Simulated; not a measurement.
# Ba2ScO6, r2SCAN: a self-consistent calculation at fixed positions

Program: an electronic-structure code (development build), plane waves with its own PAW datasets. The cell is a crystal's, with a point defect. It was generated, and needn't be a real material.

## Input

Lengths are in Å, energies in eV and positions fractional. Keys for the starting density, mixing and convergence are left out.

```yaml
crystal:
  lattice:
    - [0.134576, 3.943497, 4.047316]
    - [4.093485, 0.136787, 4.045106]
    - [4.261939, 4.10974, -0.031667]
  atoms:
    - { symbol: Ba, position: [0.23513, 0.248014, 0.230254] }
    - { symbol: Ba, position: [0.75403, 0.727971, 0.762377] }
    - { symbol: Sc, position: [0.484434, 0.526121, 0.516488] }
    - { symbol: O, position: [0.755459, 0.257591, 0.234975] }
    - { symbol: O, position: [0.224843, 0.77811, 0.206644] }
    - { symbol: O, position: [0.226326, 0.726957, 0.795074] }
    - { symbol: O, position: [0.76677, 0.245402, 0.743345] }
    - { symbol: O, position: [0.195841, 0.260198, 0.785525] }
    - { symbol: O, position: [0.7634, 0.771152, 0.221653] }
kpoints:
  mp_grid: { grid: [4, 4, 4], shift: [0.5, 0.0, 0.0] }
magnetization:
  spin_polarized: false
scf:
  occupations: { method: fermi_dirac }
  lower_state_search: "off"
hamiltonian:
  pseudopotentials: { kind: paw }
  xc: r2scan
basis:
  ecutwfc: 500
```

## Result

- Free energy: -17478.7101 eV per cell, -1942.0789 eV per atom (its zero depends on the PAW datasets)
- Energy extrapolated to zero smearing: -17478.5069 eV per cell
- Valence electrons: 67
- k-points at the start of the run: 32
- Spin: not polarised

Electrons near each atom are the smooth valence density's integral over a sphere (radii in Å: Ba 1.40, Sc 1.40, O 0.95). The spheres may overlap, only waves up to 11 Å⁻¹ are summed, and the values aren't ionic charges.

| Atom | Electrons |
|---|---|
| Ba 1 | 7.42 |
| Ba 2 | 7.41 |
| Sc 3 | 10.06 |
| O 4 | 5.42 |
| O 5 | 5.37 |
| O 6 | 5.52 |
| O 7 | 5.47 |
| O 8 | 5.43 |
| O 9 | 5.44 |

Long-wave Fourier components of the smooth valence density, as its integral over the cell times exp(-iG·r), in electrons:

| h k l | d, Å | Re | Im |
|---|---|---|---|
| 0 0 1 | 4.807 | -1.62 | 0.92 |
| 1 1 1 | 4.758 | -7.36 | 1.52 |
| 1 0 0 | 4.549 | -2.80 | -0.35 |
| 0 1 0 | 4.547 | -8.38 | 1.09 |
| 0 1 1 | 4.101 | 6.92 | -3.01 |
| 1 1 0 | 4.062 | 7.53 | -1.39 |
| 1 0 1 | 3.950 | 8.08 | -1.74 |
| 1 1 2 | 2.958 | 4.40 | -2.31 |
| 1 0 -1 | 2.897 | 4.84 | -2.31 |
| 1 2 1 | 2.875 | 3.45 | -0.13 |
| 0 1 -1 | 2.842 | 3.86 | 3.68 |
| 2 1 1 | 2.822 | 4.12 | -1.06 |
| 1 -1 0 | 2.744 | 2.86 | 2.26 |
| 0 1 2 | 2.523 | -4.07 | 2.00 |

This state isn't known to be the ground state.
